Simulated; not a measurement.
# Ba2Na2O6Si2, PBE: a self-consistent calculation at fixed positions

Program: an electronic-structure code (development build), plane waves with its own PAW datasets. The cell is a known structure type with other elements put in, then strained and with its atoms displaced. It was generated, and needn't be a real material.

## Input

Lengths are in Å, energies in eV and positions fractional. Keys for the starting density, mixing and convergence are left out.

```yaml
crystal:
  lattice:
    - [4.893646, 2.870822, 0.002634]
    - [4.897369, -2.877228, 0.001128]
    - [0.971097, -0.002292, -6.313851]
  atoms:
    - { symbol: Ba, position: [0.66479, 0.669957, 0.258855] }
    - { symbol: Ba, position: [0.335003, 0.331635, 0.745006] }
    - { symbol: Na, position: [0.999411, 0.002645, 0.006699] }
    - { symbol: Na, position: [0.992936, 0.005039, 0.499341] }
    - { symbol: O, position: [0.795682, 0.789577, 0.826457] }
    - { symbol: O, position: [0.20222, 0.204542, 0.172651] }
    - { symbol: O, position: [0.82039, 0.393327, 0.715516] }
    - { symbol: O, position: [0.601308, 0.192022, 0.287309] }
    - { symbol: O, position: [0.190302, 0.613646, 0.277115] }
    - { symbol: O, position: [0.394606, 0.809068, 0.717304] }
    - { symbol: Si, position: [0.675456, 0.658997, 0.74838] }
    - { symbol: Si, position: [0.328109, 0.338817, 0.258754] }
kpoints:
  mp_grid: { grid: [4, 4, 3], shift: [0.5, 0.0, 0.0] }
magnetization:
  spin_polarized: false
scf:
  occupations: { method: cold, width: 0.019 }
  lower_state_search: "off"
hamiltonian:
  pseudopotentials: { kind: paw }
  xc: pbe
basis:
  ecutwfc: 420
```

## Result

- Free energy: -19550.8910 eV per cell, -1629.2409 eV per atom (its zero depends on the PAW datasets)
- Energy extrapolated to zero smearing: -19550.8911 eV per cell
- Valence electrons: 82
- k-points at the start of the run: 24
- Spin: not polarised

Electrons near each atom are the smooth valence density's integral over a sphere (radii in Å: Ba 1.40, Na 1.40, O 0.95, Si 1.40). The spheres may overlap, only waves up to 11 Å⁻¹ are summed, and the values aren't ionic charges.

| Atom | Electrons |
|---|---|
| Ba 1 | 7.42 |
| Ba 2 | 7.43 |
| Na 3 | 8.32 |
| Na 4 | 8.31 |
| O 5 | 6.00 |
| O 6 | 5.93 |
| O 7 | 6.04 |
| O 8 | 6.01 |
| O 9 | 6.01 |
| O 10 | 5.96 |
| Si 11 | 10.34 |
| Si 12 | 10.01 |

Long-wave Fourier components of the smooth valence density, as its integral over the cell times exp(-iG·r), in electrons:

| h k l | d, Å | Re | Im |
|---|---|---|---|
| 0 0 1 | 6.314 | -0.22 | -0.36 |
| 0 1 0 | 4.945 | 5.09 | -0.15 |
| 1 0 0 | 4.939 | 5.57 | 0.13 |
| 1 1 0 | 4.839 | 3.60 | -0.36 |
| 1 1 1 | 4.157 | 4.06 | -1.09 |
| 0 1 1 | 4.049 | -3.65 | -0.30 |
| 1 0 1 | 4.044 | -3.75 | -0.59 |
| 0 1 -1 | 3.754 | 8.09 | 0.96 |
| 1 0 -1 | 3.753 | 8.93 | -0.55 |
| 1 1 -1 | 3.587 | -13.5 | 0.73 |
| 0 0 2 | 3.157 | -18.8 | -0.40 |
| 1 -1 0 | 2.874 | 14.7 | 0.48 |
| 1 1 2 | 2.849 | 6.18 | -0.49 |
| 1 2 0 | 2.815 | 15.7 | -0.03 |

This state isn't known to be the ground state.
